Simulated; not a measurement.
# F6KVCs2, PBE with on-site exact exchange: a self-consistent calculation at fixed positions

Program: an electronic-structure code (development build), plane waves with its own PAW datasets. The cell is strained, with displaced atoms. It was generated, and needn't be a real material.

## Input

Lengths are in Å, energies in eV and positions fractional. Keys for the starting density, mixing and convergence are left out.

```yaml
crystal:
  lattice:
    - [-0.104571, 4.711865, 4.420794]
    - [4.246317, 0.019101, 4.297122]
    - [4.106374, 4.44825, 0.159044]
  atoms:
    - { symbol: F, position: [0.779144, 0.223269, 0.224391] }
    - { symbol: F, position: [0.213489, 0.787832, 0.215249] }
    - { symbol: F, position: [0.210113, 0.774053, 0.785998] }
    - { symbol: F, position: [0.790247, 0.214735, 0.788888] }
    - { symbol: F, position: [0.200644, 0.225394, 0.790989] }
    - { symbol: F, position: [0.77903, 0.785365, 0.205986] }
    - { symbol: K, position: [0.499805, 0.493557, 0.504365] }
    - { symbol: V, position: [0.980725, 0.011304, 0.004339], spin: 2.0 }
    - { symbol: Cs, position: [0.250309, 0.238633, 0.259849] }
    - { symbol: Cs, position: [0.737929, 0.76086, 0.748547] }
kpoints:
  mp_grid: { grid: [4, 4, 4], shift: [0.5, 0.0, 0.0] }
magnetization:
  spin_polarized: true
scf:
  occupations: { method: fermi_dirac }
hamiltonian:
  pseudopotentials: { kind: paw }
  xc: pbe
  hubbard:
    projectors: all-electron-ortho-atomic
    sites: [{ species: V, l: d, exx: { coeff: 0.33 } }]
basis:
  ecutwfc: 420
```

## Result

- Free energy: -20648.4102 eV per cell, -2064.8410 eV per atom (its zero depends on the PAW datasets)
- Energy extrapolated to zero smearing: -20648.4102 eV per cell
- Valence electrons: 82
- k-points at the start of the run: 32
- Spin: collinear
- Total spin moment of the cell: about 2.0 μB

Electrons near each atom are the smooth valence density's integral over a sphere (radii in Å: F 0.96, K 1.40, V 1.40, Cs 1.40). The spheres may overlap, only waves up to 11 Å⁻¹ are summed, and the values aren't ionic charges. The spin moments are the program's own, from other spheres that don't overlap.

| Atom | Electrons | Spin moment, μB |
|---|---|---|
| F 1 | 6.80 | 0.01 |
| F 2 | 6.73 | 0.01 |
| F 3 | 6.76 | 0.01 |
| F 4 | 6.78 | 0.02 |
| F 5 | 6.78 | 0.01 |
| F 6 | 6.79 | 0.01 |
| K 7 | 7.99 | 0.00 |
| V 8 | 13.56 | 1.44 |
| Cs 9 | 6.72 | 0.00 |
| Cs 10 | 6.72 | 0.00 |

Eigenvalues of the Hubbard occupation matrices (spin up; spin down):

- V 8 3d: 0.10 0.18 0.21 0.99 0.99; 0.07 0.08 0.09 0.16 0.18

Long-wave Fourier components of the smooth valence density, as its integral over the cell times exp(-iG·r), in electrons:

| h k l | d, Å | Re | Im |
|---|---|---|---|
| 1 0 0 | 5.203 | 12.2 | 1.45 |
| 1 1 1 | 5.048 | 10.6 | 0.13 |
| 0 1 0 | 5.023 | 11.8 | -1.06 |
| 0 0 1 | 4.814 | 11.9 | -0.17 |
| 1 0 1 | 4.558 | 20.3 | 1.89 |
| 1 1 0 | 4.273 | 20.1 | 0.32 |
| 0 1 1 | 4.224 | 19.6 | -0.92 |
| 2 1 1 | 3.222 | 11.5 | 1.51 |
| 1 -1 0 | 3.188 | 11.0 | 2.54 |
| 0 1 -1 | 3.022 | 10.5 | 0.99 |
| 1 2 1 | 3.020 | 9.44 | -0.74 |
| 1 1 2 | 3.015 | 9.92 | 1.05 |
| 1 0 -1 | 2.987 | 10.4 | 0.54 |
| 2 0 1 | 2.806 | 1.37 | 2.50 |

This state isn't known to be the ground state.
